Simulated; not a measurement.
# Os6Zr2, a composed functional: a self-consistent calculation at fixed positions

Program: an electronic-structure code (development build), plane waves with its own PAW datasets. The cell is a known structure type with other elements put in, at an estimated volume. It was generated, and needn't be a real material.

## Input

Lengths are in Å, energies in eV and positions fractional. Keys for the starting density, mixing and convergence are left out.

```yaml
crystal:
  lattice:
    - [0.0, 3.942001, 0.0]
    - [3.942001, 0.0, 0.0]
    - [1.971, 1.971, -8.502875]
  atoms:
    - { symbol: Os, position: [0.5, 0.0, 0.0] }
    - { symbol: Os, position: [0.0, 0.5, 0.0] }
    - { symbol: Os, position: [0.75, 0.25, 0.5] }
    - { symbol: Os, position: [0.25, 0.75, 0.5] }
    - { symbol: Os, position: [0.3751, 0.3751, 0.2498] }
    - { symbol: Os, position: [0.6249, 0.6249, 0.7502] }
    - { symbol: Zr, position: [0.1191, 0.1191, 0.7618] }
    - { symbol: Zr, position: [0.8809, 0.8809, 0.2382] }
kpoints:
  mp_grid: { grid: [5, 5, 2], shift: [0.5, 0.5, 0.0] }
magnetization:
  spin_polarized: false
scf:
  occupations: { method: methfessel_paxton, width: 0.1855 }
  lower_state_search: "off"
hamiltonian:
  pseudopotentials: { kind: paw }
  xc:
    exchange: { pbe: { weight: 1.0, kappa: 1.044, mu: 0.1985 } }
    correlation: pbe
basis:
  ecutwfc: 420
```

## Result

- Free energy: -76492.9405 eV per cell, -9561.6176 eV per atom (its zero depends on the PAW datasets)
- Energy extrapolated to zero smearing: -76492.9328 eV per cell
- Valence electrons: 120
- k-points at the start of the run: 18
- Spin: not polarised

Electrons near each atom are the smooth valence density's integral over a sphere (radii in Å: Os 1.40, Zr 1.40). The spheres may overlap, only waves up to 11 Å⁻¹ are summed, and the values aren't ionic charges.

| Atom | Electrons |
|---|---|
| Os 1 | 14.89 |
| Os 2 | 14.89 |
| Os 3 | 14.76 |
| Os 4 | 14.76 |
| Os 5 | 14.84 |
| Os 6 | 14.84 |
| Zr 7 | 10.34 |
| Zr 8 | 10.34 |

Long-wave Fourier components of the smooth valence density, as its integral over the cell times exp(-iG·r), in electrons:

| h k l | d, Å | Re | Im |
|---|---|---|---|
| 0 0 1 | 8.503 | 1.67 | 0.00 |
| 0 0 2 | 4.251 | 7.47 | 0.00 |
| 0 1 0 | 3.840 | -4.65 | 0.00 |
| 0 1 1 | 3.840 | -4.65 | 0.00 |
| 1 0 0 | 3.840 | -4.65 | 0.00 |
| 1 0 1 | 3.840 | -4.65 | 0.00 |
| 0 1 2 | 3.236 | 5.73 | 0.00 |
| 1 0 2 | 3.236 | 5.73 | 0.00 |
| 0 1 -1 | 3.236 | 5.72 | 0.00 |
| 1 0 -1 | 3.236 | 5.72 | 0.00 |
| 0 0 3 | 2.834 | -2.57 | 0.00 |
| 1 1 1 | 2.787 | -5.93 | 0.00 |
| 1 -1 0 | 2.787 | -5.90 | 0.00 |
| 1 1 0 | 2.649 | 0.76 | 0.00 |

This state isn't known to be the ground state.
